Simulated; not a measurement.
# Si2Lu2Pt8, a composed functional: a self-consistent calculation at fixed positions

Program: an electronic-structure code (development build), plane waves with its own PAW datasets. The cell is a known structure type with other elements put in, at an estimated volume. It was generated, and needn't be a real material.

## Input

Lengths are in Å, energies in eV and positions fractional. Keys for the starting density, mixing and convergence are left out.

```yaml
crystal:
  lattice:
    - [-3.830928, 3.830928, 3.469174]
    - [3.830928, -3.830928, 3.469174]
    - [3.830928, 3.830928, -3.469174]
  atoms:
    - { symbol: Si, position: [0.375, 0.625, 0.75] }
    - { symbol: Si, position: [0.625, 0.375, 0.25] }
    - { symbol: Lu, position: [0.875, 0.125, 0.75] }
    - { symbol: Lu, position: [0.125, 0.875, 0.25] }
    - { symbol: Pt, position: [0.2618, 0.1961, 0.0657] }
    - { symbol: Pt, position: [0.1961, 0.6304, 0.9343] }
    - { symbol: Pt, position: [0.6304, 0.1961, 0.4343] }
    - { symbol: Pt, position: [0.1961, 0.2618, 0.5657] }
    - { symbol: Pt, position: [0.7382, 0.8039, 0.9343] }
    - { symbol: Pt, position: [0.8039, 0.7382, 0.4343] }
    - { symbol: Pt, position: [0.3696, 0.8039, 0.5657] }
    - { symbol: Pt, position: [0.8039, 0.3696, 0.0657] }
kpoints:
  mp_grid: { grid: [4, 4, 4], shift: [0.5, 0.5, 0.5] }
magnetization:
  spin_polarized: false
scf:
  occupations: { method: fermi_dirac }
  lower_state_search: "off"
hamiltonian:
  pseudopotentials: { kind: paw }
  xc: { exchange: rpbe, correlation: lda }
basis:
  ecutwfc: 420
```

## Result

- Free energy: -131965.0965 eV per cell, -10997.0914 eV per atom (its zero depends on the PAW datasets)
- Energy extrapolated to zero smearing: -131964.9940 eV per cell
- Valence electrons: 202
- k-points at the start of the run: 11
- Spin: not polarised

Electrons near each atom are the smooth valence density's integral over a sphere (radii in Å: Si 1.40, Lu 1.40, Pt 1.40). The spheres may overlap, only waves up to 11 Å⁻¹ are summed, and the values aren't ionic charges.

| Atom | Electrons |
|---|---|
| Si 1 | 9.24 |
| Si 2 | 9.24 |
| Lu 3 | 23.90 |
| Lu 4 | 23.90 |
| Pt 5 | 17.57 |
| Pt 6 | 17.57 |
| Pt 7 | 17.57 |
| Pt 8 | 17.57 |
| Pt 9 | 17.57 |
| Pt 10 | 17.57 |
| Pt 11 | 17.57 |
| Pt 12 | 17.57 |

Long-wave Fourier components of the smooth valence density, as its integral over the cell times exp(-iG·r), in electrons:

| h k l | d, Å | Re | Im |
|---|---|---|---|
| 0 1 0 | 5.143 | 23.8 | 0.00 |
| 0 1 -1 | 5.143 | -23.8 | 0.00 |
| 1 0 0 | 5.143 | 23.8 | 0.00 |
| 1 0 -1 | 5.143 | 23.8 | 0.00 |
| 1 -1 -1 | 3.831 | 59.6 | 0.00 |
| 1 -1 1 | 3.831 | -59.6 | 0.00 |
| 0 1 1 | 3.072 | -3.92 | 0.00 |
| 1 -2 0 | 3.072 | 3.92 | 0.00 |
| 1 -2 1 | 3.072 | 3.92 | 0.00 |
| 2 -1 0 | 3.072 | 3.92 | 0.00 |
| 0 1 -2 | 3.072 | 3.92 | 0.00 |
| 1 0 1 | 3.072 | 3.92 | 0.00 |
| 1 0 -2 | 3.072 | 3.92 | 0.00 |
| 2 -1 -1 | 3.072 | -3.92 | 0.00 |

This state isn't known to be the ground state.
